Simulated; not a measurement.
# Cr4Pb6, r2SCAN: a self-consistent calculation at fixed positions

Program: an electronic-structure code (development build), plane waves with its own PAW datasets. The cell is a known structure type with other elements put in, at an estimated volume. It was generated, and needn't be a real material.

## Input

Lengths are in Å, energies in eV and positions fractional. Keys for the starting density, mixing and convergence are left out.

```yaml
crystal:
  lattice:
    - [6.611951, 0.0, 0.0]
    - [-3.305976, 5.726121, 0.0]
    - [0.0, -3.817409, 6.047904]
  atoms:
    - { symbol: Cr, position: [0.3473, 0.6946, 0.0419] }
    - { symbol: Cr, position: [0.1527, 0.3054, 0.4581] }
    - { symbol: Cr, position: [0.6527, 0.3054, 0.9581] }
    - { symbol: Cr, position: [0.8473, 0.6946, 0.5419] }
    - { symbol: Pb, position: [0.558, 0.5, 0.75] }
    - { symbol: Pb, position: [0.25, 0.808, 0.75] }
    - { symbol: Pb, position: [0.942, 0.192, 0.75] }
    - { symbol: Pb, position: [0.442, 0.5, 0.25] }
    - { symbol: Pb, position: [0.75, 0.192, 0.25] }
    - { symbol: Pb, position: [0.058, 0.808, 0.25] }
kpoints:
  mp_grid: { grid: [4, 4, 3], shift: [0.0, 0.0, 0.5] }
magnetization:
  spin_polarized: false
scf:
  occupations: { method: fermi_dirac, width: 0.113 }
  lower_state_search: "off"
hamiltonian:
  pseudopotentials: { kind: paw }
  xc: r2scan
basis:
  ecutwfc: 500
```

## Result

- Free energy: -85043.4359 eV per cell, -8504.3436 eV per atom (its zero depends on the PAW datasets)
- Energy extrapolated to zero smearing: -85043.0487 eV per cell
- Valence electrons: 140
- k-points at the start of the run: 17
- Spin: not polarised

Electrons near each atom are the smooth valence density's integral over a sphere (radii in Å: Cr 1.40, Pb 1.40). The spheres may overlap, only waves up to 11 Å⁻¹ are summed, and the values aren't ionic charges.

| Atom | Electrons |
|---|---|
| Cr 1 | 13.44 |
| Cr 2 | 13.44 |
| Cr 3 | 13.44 |
| Cr 4 | 13.44 |
| Pb 5 | 12.24 |
| Pb 6 | 12.24 |
| Pb 7 | 12.24 |
| Pb 8 | 12.24 |
| Pb 9 | 12.24 |
| Pb 10 | 12.24 |

Long-wave Fourier components of the smooth valence density, as its integral over the cell times exp(-iG·r), in electrons:

| h k l | d, Å | Re | Im |
|---|---|---|---|
| 0 1 0 | 4.842 | -22.2 | 0.00 |
| 1 0 -1 | 4.842 | -22.2 | 0.00 |
| 1 -1 1 | 4.842 | -22.2 | 0.00 |
| 0 1 -2 | 3.555 | -26.9 | 0.00 |
| 1 0 1 | 3.555 | -26.9 | 0.00 |
| 1 -1 -1 | 3.555 | -26.9 | 0.00 |
| 1 1 -1 | 3.306 | 15.9 | 0.00 |
| 1 -2 1 | 3.306 | 15.9 | 0.00 |
| 2 -1 0 | 3.306 | 15.9 | 0.00 |
| 0 0 2 | 3.024 | -12.8 | 0.00 |
| 1 1 0 | 2.901 | 36.6 | 0.00 |
| 1 1 -2 | 2.901 | -36.6 | 0.00 |
| 1 -2 0 | 2.901 | -36.6 | 0.00 |
| 1 -2 2 | 2.901 | 36.6 | 0.00 |

This state isn't known to be the ground state.
